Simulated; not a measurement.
# ReAgCs2Br6, r2SCAN: a self-consistent calculation at fixed positions

Program: an electronic-structure code (development build), plane waves with its own PAW datasets. The cell is a known structure type with other elements put in, then strained and with its atoms displaced. It was generated, and needn't be a real material.

## Input

Lengths are in Å, energies in eV and positions fractional. Keys for the starting density, mixing and convergence are left out.

```yaml
crystal:
  lattice:
    - [0.004014, 5.656014, 5.635731]
    - [5.717034, -0.017621, 5.657366]
    - [5.698348, 5.658962, 0.001066]
  atoms:
    - { symbol: Re, position: [0.001073, 0.990043, 0.999832] }
    - { symbol: Ag, position: [0.494346, 0.504459, 0.501846] }
    - { symbol: Cs, position: [0.249378, 0.245738, 0.254491] }
    - { symbol: Cs, position: [0.754614, 0.74306, 0.74726] }
    - { symbol: Br, position: [0.249741, 0.750692, 0.252659] }
    - { symbol: Br, position: [0.257135, 0.74799, 0.749111] }
    - { symbol: Br, position: [0.74535, 0.255133, 0.748199] }
    - { symbol: Br, position: [0.745128, 0.252255, 0.249322] }
    - { symbol: Br, position: [0.250302, 0.254621, 0.744263] }
    - { symbol: Br, position: [0.750274, 0.761767, 0.238082] }
kpoints:
  mp_grid: { grid: [3, 3, 3], shift: [0.0, 0.0, 0.0] }
magnetization:
  spin_polarized: false
scf:
  occupations: { method: fermi_dirac }
  lower_state_search: "off"
hamiltonian:
  pseudopotentials: { kind: paw }
  xc: r2scan
total_charge: 2
basis:
  ecutwfc: 500
```

## Result

- Free energy: -46627.8641 eV per cell, -4662.7864 eV per atom (its zero depends on the PAW datasets)
- Energy extrapolated to zero smearing: -46627.6868 eV per cell
- Valence electrons: 92
- k-points at the start of the run: 14
- Spin: not polarised

Electrons near each atom are the smooth valence density's integral over a sphere (radii in Å: Re 1.40, Ag 1.40, Cs 1.40, Br 1.40). The spheres may overlap, only waves up to 11 Å⁻¹ are summed, and the values aren't ionic charges.

| Atom | Electrons |
|---|---|
| Re 1 | 12.68 |
| Ag 2 | 17.77 |
| Cs 3 | 6.63 |
| Cs 4 | 6.63 |
| Br 5 | 5.92 |
| Br 6 | 5.92 |
| Br 7 | 5.91 |
| Br 8 | 5.90 |
| Br 9 | 5.91 |
| Br 10 | 5.92 |

Long-wave Fourier components of the smooth valence density, as its integral over the cell times exp(-iG·r), in electrons:

| h k l | d, Å | Re | Im |
|---|---|---|---|
| 0 1 0 | 6.572 | -4.55 | 1.17 |
| 1 1 1 | 6.545 | -4.03 | 0.73 |
| 0 0 1 | 6.544 | -4.61 | 0.26 |
| 1 0 0 | 6.539 | -4.72 | -0.70 |
| 0 1 1 | 5.706 | 26.9 | -0.49 |
| 1 0 1 | 5.666 | 26.8 | 0.97 |
| 1 1 0 | 5.646 | 26.9 | 1.00 |
| 1 -1 0 | 4.026 | 25.7 | -0.03 |
| 1 2 1 | 4.021 | 25.7 | 1.51 |
| 1 1 2 | 4.015 | 25.7 | 1.00 |
| 0 1 -1 | 4.007 | 25.8 | 1.78 |
| 1 0 -1 | 4.005 | 25.7 | 1.31 |
| 2 1 1 | 3.992 | 25.6 | 0.87 |
| 0 2 1 | 3.442 | -4.15 | 2.10 |

This state isn't known to be the ground state.
